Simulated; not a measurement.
# Tl4Pb2Hf2S8, PBE: a self-consistent calculation at fixed positions

Program: an electronic-structure code (development build), plane waves with its own PAW datasets. The cell is strained, with displaced atoms. It was generated, and needn't be a real material.

## Input

Lengths are in Å, energies in eV and positions fractional. Keys for the starting density, mixing and convergence are left out.

```yaml
crystal:
  lattice:
    - [-0.143629, 8.114786, -0.269166]
    - [7.576126, -4.192453, 0.134415]
    - [2.148157, 0.168628, -6.451344]
  atoms:
    - { symbol: Tl, position: [0.630139, 0.496506, 0.752617] }
    - { symbol: Tl, position: [0.133277, 0.524272, 0.720442] }
    - { symbol: Tl, position: [0.372085, 0.506857, 0.222132] }
    - { symbol: Tl, position: [0.86698, 0.483904, 0.264394] }
    - { symbol: Pb, position: [0.607089, 0.99383, 0.749393] }
    - { symbol: Pb, position: [0.373321, 0.97875, 0.24698] }
    - { symbol: Hf, position: [0.108613, 0.967052, 0.744362] }
    - { symbol: Hf, position: [0.891891, 0.028481, 0.265978] }
    - { symbol: S, position: [0.193773, 0.1603, 0.989867] }
    - { symbol: S, position: [0.016076, 0.818414, 0.518576] }
    - { symbol: S, position: [0.78948, 0.803685, 0.027566] }
    - { symbol: S, position: [0.97274, 0.184309, 0.492416] }
    - { symbol: S, position: [0.432553, 0.214622, 0.519354] }
    - { symbol: S, position: [0.226721, 0.780554, 0.96194] }
    - { symbol: S, position: [0.523812, 0.760574, 0.471433] }
    - { symbol: S, position: [0.790376, 0.218487, 0.0265] }
kpoints:
  mp_grid: { grid: [3, 3, 3], shift: [0.5, 0.5, 0.5] }
magnetization:
  spin_polarized: false
scf:
  occupations: { method: fermi_dirac }
  lower_state_search: "off"
hamiltonian:
  pseudopotentials: { kind: paw }
  xc: pbe
basis:
  ecutwfc: 420
```

## Result

- Free energy: -108260.4295 eV per cell, -6766.2768 eV per atom (its zero depends on the PAW datasets)
- Energy extrapolated to zero smearing: -108260.4292 eV per cell
- Valence electrons: 180
- k-points at the start of the run: 14
- Spin: not polarised

Electrons near each atom are the smooth valence density's integral over a sphere (radii in Å: Tl 1.40, Pb 1.40, Hf 1.40, S 1.32). The spheres may overlap, only waves up to 11 Å⁻¹ are summed, and the values aren't ionic charges.

| Atom | Electrons |
|---|---|
| Tl 1 | 11.18 |
| Tl 2 | 11.21 |
| Tl 3 | 11.20 |
| Tl 4 | 11.19 |
| Pb 5 | 11.89 |
| Pb 6 | 11.89 |
| Hf 7 | 24.23 |
| Hf 8 | 24.11 |
| S 9 | 5.40 |
| S 10 | 5.64 |
| S 11 | 5.33 |
| S 12 | 5.57 |
| S 13 | 5.32 |
| S 14 | 5.40 |
| S 15 | 5.30 |
| S 16 | 5.34 |

Long-wave Fourier components of the smooth valence density, as its integral over the cell times exp(-iG·r), in electrons:

| h k l | d, Å | Re | Im |
|---|---|---|---|
| 1 -1 0 | 7.208 | 14.8 | -0.25 |
| 0 1 0 | 7.112 | 38.0 | 4.11 |
| 1 0 0 | 6.878 | 23.9 | -2.02 |
| 0 0 1 | 6.441 | -3.98 | -0.01 |
| 0 1 1 | 5.773 | -11.1 | 0.80 |
| 1 0 1 | 5.285 | 15.4 | -1.01 |
| 1 -1 -1 | 5.069 | -26.5 | 0.07 |
| 1 -1 1 | 4.575 | 22.5 | -1.61 |
| 1 0 -1 | 4.276 | -17.7 | -0.12 |
| 1 -2 0 | 4.192 | 9.81 | 0.71 |
| 0 1 -1 | 4.161 | 7.51 | 0.18 |
| 2 -1 0 | 4.049 | -0.74 | -0.01 |
| 1 1 0 | 3.998 | 27.9 | -3.40 |
| 1 -2 -1 | 3.994 | -24.9 | -1.83 |

This state isn't known to be the ground state.
